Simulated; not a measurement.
# Co9Y3, a composed functional: a self-consistent calculation at fixed positions

Program: an electronic-structure code (development build), plane waves with its own PAW datasets. The cell is a known structure type with other elements put in, at an estimated volume. It was generated, and needn't be a real material.

## Input

Lengths are in Å, energies in eV and positions fractional. Keys for the starting density, mixing and convergence are left out.

```yaml
crystal:
  lattice:
    - [5.07041, 0.0, 0.0]
    - [-2.535205, 4.391105, 0.0]
    - [-2.535205, 1.463702, 8.082981]
  atoms:
    - { symbol: Co, position: [0.595, 0.405, 0.246] }
    - { symbol: Co, position: [0.595, 0.944, 0.246] }
    - { symbol: Co, position: [0.056, 0.405, 0.246] }
    - { symbol: Co, position: [0.405, 0.595, 0.754] }
    - { symbol: Co, position: [0.944, 0.595, 0.754] }
    - { symbol: Co, position: [0.405, 0.056, 0.754] }
    - { symbol: Co, position: [0.334, 0.666, 0.002] }
    - { symbol: Co, position: [0.666, 0.334, 0.998] }
    - { symbol: "Y", position: [0.0, 0.0, 0.0] }
    - { symbol: Co, position: [0.5, 0.5, 0.5] }
    - { symbol: "Y", position: [0.142, 0.858, 0.426] }
    - { symbol: "Y", position: [0.858, 0.142, 0.574] }
kpoints:
  mp_grid: { grid: [4, 4, 3], shift: [0.0, 0.0, 0.0] }
magnetization:
  spin_polarized: false
scf:
  occupations: { method: gaussian, width: 0.012 }
  lower_state_search: "off"
hamiltonian:
  pseudopotentials: { kind: paw }
  xc: { exchange: r2scan, correlation: pbesol }
basis:
  ecutwfc: 500
```

## Result

- Free energy: -57817.9275 eV per cell, -4818.1606 eV per atom (its zero depends on the PAW datasets)
- Energy extrapolated to zero smearing: -57817.9271 eV per cell
- Valence electrons: 186
- k-points at the start of the run: 17
- Spin: not polarised

Electrons near each atom are the smooth valence density's integral over a sphere (radii in Å: Co 1.39, Y 1.40). The spheres may overlap, only waves up to 11 Å⁻¹ are summed, and the values aren't ionic charges.

| Atom | Electrons |
|---|---|
| Co 1 | 16.84 |
| Co 2 | 16.84 |
| Co 3 | 16.84 |
| Co 4 | 16.84 |
| Co 5 | 16.84 |
| Co 6 | 16.84 |
| Co 7 | 16.77 |
| Co 8 | 16.77 |
| Y 9 | 8.89 |
| Co 10 | 16.73 |
| Y 11 | 9.00 |
| Y 12 | 9.00 |

Long-wave Fourier components of the smooth valence density, as its integral over the cell times exp(-iG·r), in electrons:

| h k l | d, Å | Re | Im |
|---|---|---|---|
| 0 0 1 | 8.083 | 11.0 | 0.00 |
| 0 1 0 | 4.321 | -33.6 | 0.00 |
| 1 0 0 | 4.321 | -33.6 | 0.00 |
| 1 -1 -1 | 4.321 | -33.6 | 0.00 |
| 1 0 -1 | 4.129 | -18.7 | 0.00 |
| 1 -1 0 | 4.129 | -18.7 | 0.00 |
| 0 1 1 | 4.129 | -18.7 | 0.00 |
| 0 0 2 | 4.042 | -27.4 | 0.00 |
| 0 1 -1 | 3.556 | 15.3 | 0.00 |
| 1 0 1 | 3.556 | 15.3 | 0.00 |
| 1 -1 -2 | 3.556 | 15.3 | 0.00 |
| 1 0 -2 | 3.255 | -5.22 | 0.00 |
| 0 1 2 | 3.255 | -5.22 | 0.00 |
| 1 -1 1 | 3.255 | -5.22 | 0.00 |

This state isn't known to be the ground state.
